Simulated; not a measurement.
# K2H8Ag2, a composed functional: a self-consistent calculation at fixed positions

Program: an electronic-structure code (development build), plane waves with its own PAW datasets. The cell is a known structure type with other elements put in, at an estimated volume, with no exact symmetry. It was generated, and needn't be a real material.

## Input

Lengths are in Å, energies in eV and positions fractional. Keys for the starting density, mixing and convergence are left out.

```yaml
crystal:
  lattice:
    - [5.07743204, 0.06251388, 0.00984298]
    - [-1.40162374, 6.54017607, -0.08461665]
    - [-0.02576344, -1.64961182, 5.04720233]
  atoms:
    - { symbol: K, position: [0.181788, 0.786709, 0.439241] }
    - { symbol: K, position: [0.801347, 0.166586, 0.508005] }
    - { symbol: H, position: [0.086531, 0.08764, 0.063694] }
    - { symbol: H, position: [0.940922, 0.898673, 0.943347] }
    - { symbol: H, position: [0.296191, 0.248778, 0.726848] }
    - { symbol: H, position: [0.698792, 0.763619, 0.285055] }
    - { symbol: H, position: [0.530734, 0.215793, 0.110129] }
    - { symbol: H, position: [0.453291, 0.77259, 0.900266] }
    - { symbol: H, position: [0.192978, 0.448415, 0.125739] }
    - { symbol: H, position: [0.765265, 0.518454, 0.872665] }
    - { symbol: Ag, position: [0.2256, 0.224468, 0.018638] }
    - { symbol: Ag, position: [0.726185, 0.746778, 0.958767] }
kpoints:
  mp_grid: { grid: [4, 3, 4], shift: [0.5, 0.0, 0.0] }
magnetization:
  spin_polarized: false
scf:
  occupations: { method: fermi_dirac }
hamiltonian:
  pseudopotentials: { kind: paw }
  xc:
    exchange: { pbe: { weight: 1.0, kappa: 0.465, mu: 0.14 } }
    correlation: { pbe: 1.0 }
basis:
  ecutwfc: 420
```

## Result

- Free energy: -18187.0728 eV per cell, -1515.5894 eV per atom (its zero depends on the PAW datasets)
- Energy extrapolated to zero smearing: -18187.0021 eV per cell
- Valence electrons: 64
- k-points at the start of the run: 24
- Spin: not polarised

Electrons near each atom are the smooth valence density's integral over a sphere (radii in Å: K 1.40, H 0.66, Ag 1.40). The spheres may overlap, only waves up to 11 Å⁻¹ are summed, and the values aren't ionic charges.

| Atom | Electrons |
|---|---|
| K 1 | 7.85 |
| K 2 | 7.86 |
| H 3 | 1.44 |
| H 4 | 0.87 |
| H 5 | 0.65 |
| H 6 | 0.63 |
| H 7 | 0.62 |
| H 8 | 0.72 |
| H 9 | 0.74 |
| H 10 | 0.70 |
| Ag 11 | 19.02 |
| Ag 12 | 18.88 |

Long-wave Fourier components of the smooth valence density, as its integral over the cell times exp(-iG·r), in electrons:

| h k l | d, Å | Re | Im |
|---|---|---|---|
| 0 1 0 | 6.207 | 7.94 | 0.90 |
| 0 0 1 | 5.026 | 22.1 | -0.06 |
| 1 0 0 | 4.964 | 4.75 | 0.12 |
| 0 1 -1 | 4.721 | 0.78 | 0.44 |
| 1 -1 0 | 4.349 | 23.6 | 2.65 |
| 1 0 -1 | 3.671 | 3.51 | 0.54 |
| 1 -1 1 | 3.587 | 34.6 | 3.88 |
| 1 1 0 | 3.531 | -17.0 | -4.51 |
| 1 0 1 | 3.408 | -10.1 | -2.70 |
| 0 1 1 | 3.406 | -4.49 | -1.27 |
| 1 1 -1 | 3.276 | -36.3 | -5.19 |
| 0 2 -1 | 3.130 | -17.5 | -1.83 |
| 0 2 0 | 3.104 | -33.2 | -6.42 |
| 1 -1 -1 | 3.054 | 33.2 | -2.66 |

This state isn't known to be the ground state.
